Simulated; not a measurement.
# Ga16As16Mo, r2SCAN: a self-consistent calculation at fixed positions

Program: an electronic-structure code (development build), plane waves with its own PAW datasets. The cell is a crystal's, with a point defect. It was generated, and needn't be a real material.

## Input

Lengths are in Å, energies in eV and positions fractional. Keys for the starting density, mixing and convergence are left out.

```yaml
crystal:
  lattice:
    - [-2.87174, -0.054521, 8.866935]
    - [8.606309, -5.852001, 2.989022]
    - [5.633342, 5.659174, -0.07306]
  atoms:
    - { symbol: Ga, position: [0.992133, 0.004604, 0.009247] }
    - { symbol: Ga, position: [0.982792, 0.995205, 0.512662] }
    - { symbol: Ga, position: [0.240328, 0.247327, 0.262858] }
    - { symbol: Ga, position: [0.252024, 0.24938, 0.774394] }
    - { symbol: Ga, position: [0.519978, 0.492988, 0.517036] }
    - { symbol: Ga, position: [0.500202, 0.493622, 0.003832] }
    - { symbol: Ga, position: [0.743977, 0.757413, 0.73646] }
    - { symbol: Ga, position: [0.767872, 0.74669, 0.260073] }
    - { symbol: Ga, position: [0.624153, 0.125977, 0.624789] }
    - { symbol: Ga, position: [0.620191, 0.11021, 0.119199] }
    - { symbol: Ga, position: [0.891701, 0.374108, 0.896778] }
    - { symbol: Ga, position: [0.863887, 0.381468, 0.389604] }
    - { symbol: Ga, position: [0.147379, 0.623539, 0.131162] }
    - { symbol: Ga, position: [0.143709, 0.630346, 0.636869] }
    - { symbol: Ga, position: [0.384877, 0.881356, 0.384485] }
    - { symbol: Ga, position: [0.384996, 0.876263, 0.851594] }
    - { symbol: As, position: [0.151377, 0.030922, 0.25692] }
    - { symbol: As, position: [0.153492, 0.042626, 0.788753] }
    - { symbol: As, position: [0.396271, 0.291394, 0.514295] }
    - { symbol: As, position: [0.403401, 0.273604, 0.032318] }
    - { symbol: As, position: [0.66368, 0.539011, 0.789701] }
    - { symbol: As, position: [0.652554, 0.521447, 0.289493] }
    - { symbol: As, position: [0.885583, 0.781572, 0.028718] }
    - { symbol: As, position: [0.903819, 0.781118, 0.540623] }
    - { symbol: As, position: [0.768774, 0.167175, 0.906522] }
    - { symbol: As, position: [0.780063, 0.14363, 0.406133] }
    - { symbol: As, position: [0.045126, 0.40414, 0.141001] }
    - { symbol: As, position: [0.039121, 0.417291, 0.670127] }
    - { symbol: As, position: [0.289758, 0.66757, 0.398545] }
    - { symbol: As, position: [0.279265, 0.655662, 0.906904] }
    - { symbol: As, position: [0.543473, 0.901427, 0.654895] }
    - { symbol: As, position: [0.542358, 0.902541, 0.173181] }
    - { symbol: Mo, position: [0.254279, 0.446431, 0.827221] }
kpoints:
  mp_grid: { grid: [2, 2, 3], shift: [0.0, 0.5, 0.0] }
magnetization:
  spin_polarized: false
scf:
  occupations: { method: fermi_dirac }
  lower_state_search: "off"
hamiltonian:
  pseudopotentials: { kind: paw }
  xc: r2scan
basis:
  ecutwfc: 500
```

## Result

- Free energy: -143448.2038 eV per cell, -4346.9153 eV per atom (its zero depends on the PAW datasets)
- Energy extrapolated to zero smearing: -143448.0918 eV per cell
- Valence electrons: 462
- k-points at the start of the run: 6
- Spin: not polarised

Electrons near each atom are the smooth valence density's integral over a sphere (radii in Å: Ga 1.40, As 1.40, Mo 1.40). The spheres may overlap, only waves up to 11 Å⁻¹ are summed, and the values aren't ionic charges.

| Atom | Electrons |
|---|---|
| Ga 1 | 12.10 |
| Ga 2 | 12.03 |
| Ga 3 | 12.18 |
| Ga 4 | 12.55 |
| Ga 5 | 12.07 |
| Ga 6 | 12.15 |
| Ga 7 | 12.28 |
| Ga 8 | 12.10 |
| Ga 9 | 11.99 |
| Ga 10 | 12.11 |
| Ga 11 | 12.20 |
| Ga 12 | 11.93 |
| Ga 13 | 12.04 |
| Ga 14 | 12.40 |
| Ga 15 | 12.13 |
| Ga 16 | 11.92 |
| As 17 | 14.21 |
| As 18 | 14.12 |
| As 19 | 14.15 |
| As 20 | 14.43 |
| As 21 | 14.16 |
| As 22 | 14.23 |
| As 23 | 14.14 |
| As 24 | 14.24 |
| As 25 | 14.19 |
| As 26 | 14.18 |
| As 27 | 14.28 |
| As 28 | 14.60 |
| As 29 | 14.15 |
| As 30 | 14.44 |
| As 31 | 14.33 |
| As 32 | 14.17 |
| Mo 33 | 13.45 |

Long-wave Fourier components of the smooth valence density, as its integral over the cell times exp(-iG·r), in electrons:

| h k l | d, Å | Re | Im |
|---|---|---|---|
| 0 1 0 | 10.639 | -11.2 | -3.64 |
| 1 0 0 | 9.052 | -3.81 | -9.56 |
| 0 0 1 | 7.637 | 8.16 | 13.1 |
| 1 1 0 | 7.122 | -9.35 | 15.7 |
| 0 1 1 | 6.831 | -5.98 | -22.9 |
| 1 -1 0 | 6.686 | 9.24 | 19.6 |
| 1 0 -1 | 6.670 | -4.36 | -13.2 |
| 1 -1 -1 | 5.967 | 14.0 | 6.11 |
| 0 1 -1 | 5.723 | -7.91 | 2.47 |
| 1 1 -1 | 5.381 | 3.91 | 9.27 |
| 0 2 0 | 5.319 | 10.4 | 9.11 |
| 1 0 1 | 5.254 | 15.1 | -10.5 |
| 1 1 1 | 5.052 | -13.0 | -1.81 |
| 0 2 1 | 4.801 | -0.83 | 1.88 |

This state isn't known to be the ground state.
